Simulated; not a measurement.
# Nb2Cr4, PBE: a self-consistent calculation at fixed positions

Program: an electronic-structure code (development build), plane waves with its own PAW datasets. The cell is strained, with displaced atoms. It was generated, and needn't be a real material.

## Input

Lengths are in Å, energies in eV and positions fractional. Keys for the starting density, mixing and convergence are left out.

```yaml
crystal:
  lattice:
    - [0.077272, 3.42, 3.395444]
    - [3.431151, 0.040633, 3.432083]
    - [3.413608, 3.439096, 0.058176]
  atoms:
    - { symbol: Nb, position: [0.996147, 0.996536, 0.993972] }
    - { symbol: Nb, position: [0.259858, 0.254132, 0.22962] }
    - { symbol: Cr, position: [0.60741, 0.609846, 0.642331] }
    - { symbol: Cr, position: [0.113212, 0.623235, 0.635172] }
    - { symbol: Cr, position: [0.645715, 0.622146, 0.115064] }
    - { symbol: Cr, position: [0.61893, 0.113301, 0.612003] }
kpoints:
  mp_grid: { grid: [5, 5, 5], shift: [0.0, 0.0, 0.0] }
magnetization:
  spin_polarized: false
scf:
  occupations: { method: fermi_dirac }
  lower_state_search: "off"
hamiltonian:
  pseudopotentials: { kind: paw }
  xc: pbe
basis:
  ecutwfc: 420
```

## Result

- Free energy: -22615.2628 eV per cell, -3769.2105 eV per atom (its zero depends on the PAW datasets)
- Energy extrapolated to zero smearing: -22615.1619 eV per cell
- Valence electrons: 82
- k-points at the start of the run: 63
- Spin: not polarised

Electrons near each atom are the smooth valence density's integral over a sphere (radii in Å: Nb 1.40, Cr 1.40). The spheres may overlap, only waves up to 11 Å⁻¹ are summed, and the values aren't ionic charges.

| Atom | Electrons |
|---|---|
| Nb 1 | 11.57 |
| Nb 2 | 11.57 |
| Cr 3 | 14.18 |
| Cr 4 | 14.24 |
| Cr 5 | 14.23 |
| Cr 6 | 14.18 |

Long-wave Fourier components of the smooth valence density, as its integral over the cell times exp(-iG·r), in electrons:

| h k l | d, Å | Re | Im |
|---|---|---|---|
| 1 1 1 | 3.985 | -6.52 | -6.44 |
| 0 1 0 | 3.922 | -7.38 | 6.56 |
| 0 0 1 | 3.895 | -4.39 | 8.28 |
| 1 0 0 | 3.866 | -6.78 | 7.32 |
| 1 0 1 | 3.409 | 1.84 | 0.01 |
| 1 1 0 | 3.384 | -1.04 | 1.21 |
| 0 1 1 | 3.382 | -3.06 | -0.47 |
| 1 2 1 | 2.426 | 10.7 | -3.02 |
| 1 1 2 | 2.422 | 9.84 | 3.28 |
| 2 1 1 | 2.409 | 10.0 | -1.56 |
| 0 1 -1 | 2.394 | 9.83 | 1.76 |
| 1 -1 0 | 2.380 | 9.91 | -1.42 |
| 1 0 -1 | 2.359 | 9.75 | 0.78 |
| 2 1 2 | 2.071 | 12.7 | -14.5 |

This state isn't known to be the ground state.
